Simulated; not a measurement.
# Bi2S2Ag, r2SCAN: a self-consistent calculation at fixed positions

Program: an electronic-structure code (development build), plane waves with its own PAW datasets. The cell is a known structure type with other elements put in, then strained and with its atoms displaced. It was generated, and needn't be a real material.

## Input

Lengths are in Å, energies in eV and positions fractional. Keys for the starting density, mixing and convergence are left out.

```yaml
crystal:
  lattice:
    - [4.153047, 0.074269, -0.091045]
    - [-2.012204, 3.446172, 0.025514]
    - [-2.266478, 1.070322, 9.381894]
  atoms:
    - { symbol: Bi, position: [0.485003, 0.695076, 0.176969] }
    - { symbol: Bi, position: [0.562586, 0.442067, 0.813204] }
    - { symbol: S, position: [0.295958, 0.888674, 0.609928] }
    - { symbol: S, position: [0.816621, 0.240581, 0.356329] }
    - { symbol: Ag, position: [0.961798, 0.962122, 0.005403] }
kpoints:
  mp_grid: { grid: [5, 5, 2], shift: [0.0, 0.0, 0.5] }
magnetization:
  spin_polarized: false
scf:
  occupations: { method: fermi_dirac }
  lower_state_search: "off"
hamiltonian:
  pseudopotentials: { kind: paw }
  xc: r2scan
basis:
  ecutwfc: 500
```

## Result

- Free energy: -34236.1460 eV per cell, -6847.2292 eV per atom (its zero depends on the PAW datasets)
- Energy extrapolated to zero smearing: -34236.1007 eV per cell
- Valence electrons: 61
- k-points at the start of the run: 25
- Spin: not polarised

Electrons near each atom are the smooth valence density's integral over a sphere (radii in Å: Bi 1.40, S 1.32, Ag 1.40). The spheres may overlap, only waves up to 11 Å⁻¹ are summed, and the values aren't ionic charges.

| Atom | Electrons |
|---|---|
| Bi 1 | 12.78 |
| Bi 2 | 12.70 |
| S 3 | 5.01 |
| S 4 | 5.06 |
| Ag 5 | 18.24 |

Long-wave Fourier components of the smooth valence density, as its integral over the cell times exp(-iG·r), in electrons:

| h k l | d, Å | Re | Im |
|---|---|---|---|
| 0 0 1 | 9.336 | 21.8 | -1.06 |
| 0 0 2 | 4.668 | 1.14 | -2.06 |
| 1 0 0 | 3.571 | -3.60 | 5.91 |
| 1 0 -1 | 3.544 | 5.78 | 6.58 |
| 1 -1 -1 | 3.495 | 5.41 | -2.16 |
| 0 1 0 | 3.459 | 4.64 | 7.41 |
| 1 -1 0 | 3.378 | 16.8 | 2.22 |
| 0 1 1 | 3.370 | 13.5 | 2.12 |
| 1 -1 -2 | 3.178 | 0.11 | -3.12 |
| 1 0 1 | 3.160 | 6.24 | 2.96 |
| 0 1 -1 | 3.130 | 0.32 | 9.46 |
| 0 0 3 | 3.112 | 1.15 | -1.47 |
| 1 0 -2 | 3.104 | 29.7 | -1.64 |
| 0 1 2 | 2.943 | 30.9 | -4.21 |

This state isn't known to be the ground state.
